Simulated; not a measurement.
# NiPtF6, r2SCAN +U: a self-consistent calculation at fixed positions

Program: an electronic-structure code (development build), plane waves with its own PAW datasets. The cell is a known structure type with other elements put in, then strained and with its atoms displaced. It was generated, and needn't be a real material.

## Input

Lengths are in Å, energies in eV and positions fractional. Keys for the starting density, mixing and convergence are left out.

```yaml
crystal:
  lattice:
    - [5.114689, -0.000728, 0.003887]
    - [-2.557975, 4.431305, 0.002186]
    - [0.004102, -2.949441, 4.840334]
  atoms:
    - { symbol: Ni, position: [0.993088, 0.989834, 0.990858] }
    - { symbol: Pt, position: [0.534799, 0.013455, 0.483145] }
    - { symbol: F, position: [0.236344, 0.114211, 0.716354] }
    - { symbol: F, position: [0.56633, 0.836962, 0.701138] }
    - { symbol: F, position: [0.953755, 0.481563, 0.734049] }
    - { symbol: F, position: [0.724848, 0.830979, 0.250361] }
    - { symbol: F, position: [0.416471, 0.167743, 0.268871] }
    - { symbol: F, position: [0.111446, 0.507168, 0.249576] }
kpoints:
  mp_grid: { grid: [4, 5, 4], shift: [0.5, 0.5, 0.5] }
magnetization:
  spin_polarized: true
scf:
  occupations: { method: fermi_dirac }
hamiltonian:
  pseudopotentials: { kind: paw }
  xc: r2scan
  hubbard:
    projectors: all-electron-ortho-atomic
    sites: [{ species: Ni, l: d, u: 5.0, j: 0.5 }]
    double_counting: amf
basis:
  ecutwfc: 500
```

## Result

- Free energy: -23238.5599 eV per cell, -2904.8200 eV per atom (its zero depends on the PAW datasets)
- Energy extrapolated to zero smearing: -23238.5599 eV per cell
- Valence electrons: 78
- k-points at the start of the run: 40
- Spin: collinear
- Total spin moment of the cell: about 2.0 μB

Electrons near each atom are the smooth valence density's integral over a sphere (radii in Å: Ni 1.38, Pt 1.40, F 0.96). The spheres may overlap, only waves up to 11 Å⁻¹ are summed, and the values aren't ionic charges. The spin moments are the program's own, from other spheres that don't overlap.

| Atom | Electrons | Spin moment, μB |
|---|---|---|
| Ni 1 | 16.67 | 1.83 |
| Pt 2 | 17.35 | 0.01 |
| F 3 | 6.68 | 0.01 |
| F 4 | 6.75 | 0.01 |
| F 5 | 6.65 | 0.01 |
| F 6 | 6.78 | 0.01 |
| F 7 | 6.73 | 0.01 |
| F 8 | 6.67 | 0.01 |

Eigenvalues of the Hubbard occupation matrices (spin up; spin down):

- Ni 1 3d: 0.99 0.99 1.00 1.00 1.00; 0.05 0.06 1.00 1.00 1.00

Long-wave Fourier components of the smooth valence density, as its integral over the cell times exp(-iG·r), in electrons:

| h k l | d, Å | Re | Im |
|---|---|---|---|
| 0 0 1 | 4.843 | -3.31 | -1.01 |
| 1 0 0 | 4.239 | 1.21 | 0.55 |
| 1 -1 0 | 4.237 | -0.65 | 3.60 |
| 0 1 -1 | 4.236 | 0.21 | 0.85 |
| 0 1 0 | 3.786 | 28.4 | 0.57 |
| 1 -1 1 | 3.783 | 27.6 | -2.29 |
| 1 0 -1 | 3.778 | 26.9 | -6.02 |
| 1 0 1 | 2.812 | 24.9 | 2.96 |
| 1 -1 -1 | 2.808 | 21.6 | -1.37 |
| 0 1 -2 | 2.807 | 19.6 | -2.34 |
| 1 -2 1 | 2.558 | 8.03 | 0.02 |
| 1 1 -1 | 2.558 | 7.34 | -2.68 |
| 2 -1 0 | 2.557 | 4.71 | -1.25 |
| 0 1 1 | 2.432 | 2.05 | 2.48 |

This state isn't known to be the ground state.
